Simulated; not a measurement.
# Sr2InCoO6, a composed functional: a self-consistent calculation at fixed positions

Program: an electronic-structure code (development build), plane waves with its own PAW datasets. The cell is a known structure type with other elements put in, at an estimated volume. It was generated, and needn't be a real material.

## Input

Lengths are in Å, energies in eV and positions fractional. Keys for the starting density, mixing and convergence are left out.

```yaml
crystal:
  lattice:
    - [0.0, 5.43109171, 0.0]
    - [5.43109171, 0.0, 0.0]
    - [2.71554536, 2.71554536, -3.95046593]
  atoms:
    - { symbol: Sr, position: [0.258, 0.758, 0.484] }
    - { symbol: Sr, position: [0.758, 0.258, 0.484] }
    - { symbol: In, position: [0.001, 0.001, 0.998] }
    - { symbol: Co, position: [0.496, 0.496, 0.008] }
    - { symbol: O, position: [0.767, 0.767, 0.466] }
    - { symbol: O, position: [0.232, 0.232, 0.536] }
    - { symbol: O, position: [0.263, 0.263, 0.956] }
    - { symbol: O, position: [0.263, 0.781, 0.956] }
    - { symbol: O, position: [0.781, 0.781, 0.956] }
    - { symbol: O, position: [0.781, 0.263, 0.956] }
kpoints:
  mp_grid: { grid: [4, 4, 5], shift: [0.0, 0.0, 0.0] }
magnetization:
  spin_polarized: false
scf:
  occupations: { method: fermi_dirac }
  lower_state_search: "off"
hamiltonian:
  pseudopotentials: { kind: paw }
  xc: { exchange: r2scan, correlation: pbe }
basis:
  ecutwfc: 500
```

## Result

- Free energy: -21262.7347 eV per cell, -2126.2735 eV per atom (its zero depends on the PAW datasets)
- Energy extrapolated to zero smearing: -21262.5975 eV per cell
- Valence electrons: 86
- k-points at the start of the run: 27
- Spin: not polarised

Electrons near each atom are the smooth valence density's integral over a sphere (radii in Å: Sr 1.40, In 1.40, Co 1.39, O 0.95). The spheres may overlap, only waves up to 11 Å⁻¹ are summed, and the values aren't ionic charges.

| Atom | Electrons |
|---|---|
| Sr 1 | 8.03 |
| Sr 2 | 8.03 |
| In 3 | 13.82 |
| Co 4 | 16.84 |
| O 5 | 5.77 |
| O 6 | 5.78 |
| O 7 | 5.77 |
| O 8 | 5.77 |
| O 9 | 5.77 |
| O 10 | 5.77 |

Long-wave Fourier components of the smooth valence density, as its integral over the cell times exp(-iG·r), in electrons:

| h k l | d, Å | Re | Im |
|---|---|---|---|
| 0 1 1 | 4.476 | -2.31 | 0.57 |
| 1 0 0 | 4.476 | -2.31 | -0.57 |
| 0 1 0 | 4.476 | -2.31 | -0.57 |
| 1 0 1 | 4.476 | -2.31 | 0.57 |
| 0 0 1 | 3.950 | 20.6 | 3.92 |
| 1 -1 0 | 3.840 | 21.0 | 0.00 |
| 1 1 1 | 3.840 | 21.0 | 0.00 |
| 1 1 0 | 2.754 | 18.7 | -0.34 |
| 1 1 2 | 2.754 | 18.7 | 0.34 |
| 1 -1 1 | 2.754 | 18.7 | 0.34 |
| 1 -1 -1 | 2.754 | 18.7 | -0.34 |
| 0 2 1 | 2.716 | 18.4 | 0.00 |
| 2 0 1 | 2.716 | 18.4 | 0.00 |
| 0 1 -1 | 2.370 | -6.48 | -1.31 |

This state isn't known to be the ground state.
